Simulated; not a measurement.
# O, r2SCAN: a self-consistent calculation at fixed positions

Program: an electronic-structure code (development build), plane waves with its own PAW datasets. The system is an isolated atom, molecule or cluster in a periodic box.

## Input

Lengths are in Å, energies in eV and positions fractional. Keys for the starting density, mixing and convergence are left out.

```yaml
crystal:
  lattice:
    - [8.769491, 0.0, 0.0]
    - [0.0, 9.091184, 0.0]
    - [0.0, 0.0, 10.418438]
  atoms:
    - { symbol: O, position: [0.655954, 0.033491, 0.154583] }
kpoints:
  mp_grid: { grid: [1, 1, 1], shift: [0.0, 0.0, 0.0] }
magnetization:
  spin_polarized: false
scf:
  occupations: { method: fermi_dirac }
  lower_state_search: "off"
hamiltonian:
  pseudopotentials: { kind: paw }
  xc: r2scan
basis:
  ecutwfc: 500
```

## Result

- Free energy: -560.6442 eV per cell, -560.6442 eV per atom (its zero depends on the PAW datasets)
- Energy extrapolated to zero smearing: -560.4532 eV per cell
- Valence electrons: 6
- k-points at the start of the run: 1
- Spin: not polarised

Electrons near each atom are the smooth valence density's integral over a sphere (radii in Å: O 0.95). The spheres may overlap, only waves up to 11 Å⁻¹ are summed, and the values aren't ionic charges.

| Atom | Electrons |
|---|---|
| O 1 | 5.02 |

Long-wave Fourier components of the smooth valence density, as its integral over the cell times exp(-iG·r), in electrons:

| h k l | d, Å | Re | Im |
|---|---|---|---|
| 0 0 1 | 10.418 | 3.28 | -4.79 |
| 0 1 0 | 9.091 | 5.63 | -1.20 |
| 1 0 0 | 8.770 | -3.19 | 4.76 |
| 0 1 1 | 6.850 | 2.11 | -5.15 |
| 0 1 -1 | 6.850 | 4.04 | 3.84 |
| 1 0 1 | 6.709 | 2.06 | 5.16 |
| 1 0 -1 | 6.709 | -5.55 | 0.05 |
| 1 1 0 | 6.312 | -2.04 | 5.11 |
| 1 -1 0 | 6.312 | -3.95 | 3.83 |
| 1 1 1 | 5.398 | 2.97 | 4.43 |
| 1 1 -1 | 5.398 | -5.20 | 1.16 |
| 1 -1 1 | 5.398 | 0.90 | 5.26 |
| 1 -1 -1 | 5.398 | -5.22 | -1.07 |
| 0 0 2 | 5.209 | -1.92 | -4.92 |

This state isn't known to be the ground state.
